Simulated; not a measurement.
# Y4O4Cl4, PBE: a self-consistent calculation at fixed positions

Program: an electronic-structure code (development build), plane waves with its own PAW datasets. The cell is a slab in vacuum. It was generated, and needn't be a real material.

## Input

Lengths are in Å, energies in eV and positions fractional. Keys for the starting density, mixing and convergence are left out.

```yaml
crystal:
  lattice:
    - [4.067319, 0.0, 0.0]
    - [-0.227999, -7.514746, 0.0]
    - [0.0, 0.0, 22.89999551]
  atoms:
    - { symbol: "Y", position: [0.002172, 0.152429, 0.37117911] }
    - { symbol: "Y", position: [0.998324, 0.895473, 0.51308993] }
    - { symbol: "Y", position: [0.492928, 0.75817, 0.39545193] }
    - { symbol: "Y", position: [0.487885, 0.482097, 0.52800437] }
    - { symbol: O, position: [0.008541, 0.886828, 0.41454756] }
    - { symbol: O, position: [0.994598, 0.627541, 0.55547892] }
    - { symbol: O, position: [0.480787, 0.759318, 0.48544009] }
    - { symbol: O, position: [0.485302, 0.495419, 0.62882089] }
    - { symbol: Cl, position: [0.983398, 0.497974, 0.43808853] }
    - { symbol: Cl, position: [0.983308, 0.219109, 0.57616245] }
    - { symbol: Cl, position: [0.486865, 0.158135, 0.46988499] }
    - { symbol: Cl, position: [0.465314, 0.878723, 0.61071258] }
kpoints:
  mp_grid: { grid: [5, 3, 1], shift: [0.5, 0.0, 0.0] }
magnetization:
  spin_polarized: false
scf:
  occupations: { method: fermi_dirac, width: 0.0829 }
  lower_state_search: "off"
hamiltonian:
  pseudopotentials: { kind: paw }
  xc: pbe
efield:
  axis: 3
  dipole_correction: true
basis:
  ecutwfc: 420
```

## Result

- Free energy: -21994.0262 eV per cell, -1832.8355 eV per atom (its zero depends on the PAW datasets)
- Energy extrapolated to zero smearing: -21993.8850 eV per cell
- Valence electrons: 96
- k-points at the start of the run: 8
- Spin: not polarised

Electrons near each atom are the smooth valence density's integral over a sphere (radii in Å: Y 1.40, O 0.95, Cl 1.28). The spheres may overlap, only waves up to 11 Å⁻¹ are summed, and the values aren't ionic charges.

| Atom | Electrons |
|---|---|
| Y 1 | 8.72 |
| Y 2 | 8.90 |
| Y 3 | 9.02 |
| Y 4 | 8.86 |
| O 5 | 5.72 |
| O 6 | 5.54 |
| O 7 | 5.74 |
| O 8 | 5.20 |
| Cl 9 | 6.27 |
| Cl 10 | 6.16 |
| Cl 11 | 6.27 |
| Cl 12 | 6.03 |

Long-wave Fourier components of the smooth valence density, as the integral over the cell of the density times exp(-iG·r), in electrons:

| h k l | d, Å | Re | Im |
|---|---|---|---|
| 0 0 1 | 22.900 | -82.8 | -4.97 |
| 0 0 2 | 11.450 | 50.6 | 6.40 |
| 0 0 3 | 7.633 | -15.9 | -3.78 |
| 0 1 0 | 7.515 | 1.93 | 12.8 |
| 0 1 1 | 7.140 | -0.76 | -20.2 |
| 0 1 -1 | 7.140 | -0.88 | -4.29 |
| 0 1 2 | 6.282 | -3.09 | 21.6 |
| 0 1 -2 | 6.282 | -0.26 | -1.16 |
| 0 0 4 | 5.725 | -6.70 | -0.78 |
| 0 1 3 | 5.355 | 7.46 | -15.8 |
| 0 1 -3 | 5.355 | 0.06 | 2.40 |
| 0 0 5 | 4.580 | 12.2 | 4.92 |
| 0 1 4 | 4.554 | -9.02 | 6.26 |
| 0 1 -4 | 4.554 | 0.90 | -1.31 |

This state isn't known to be the ground state.
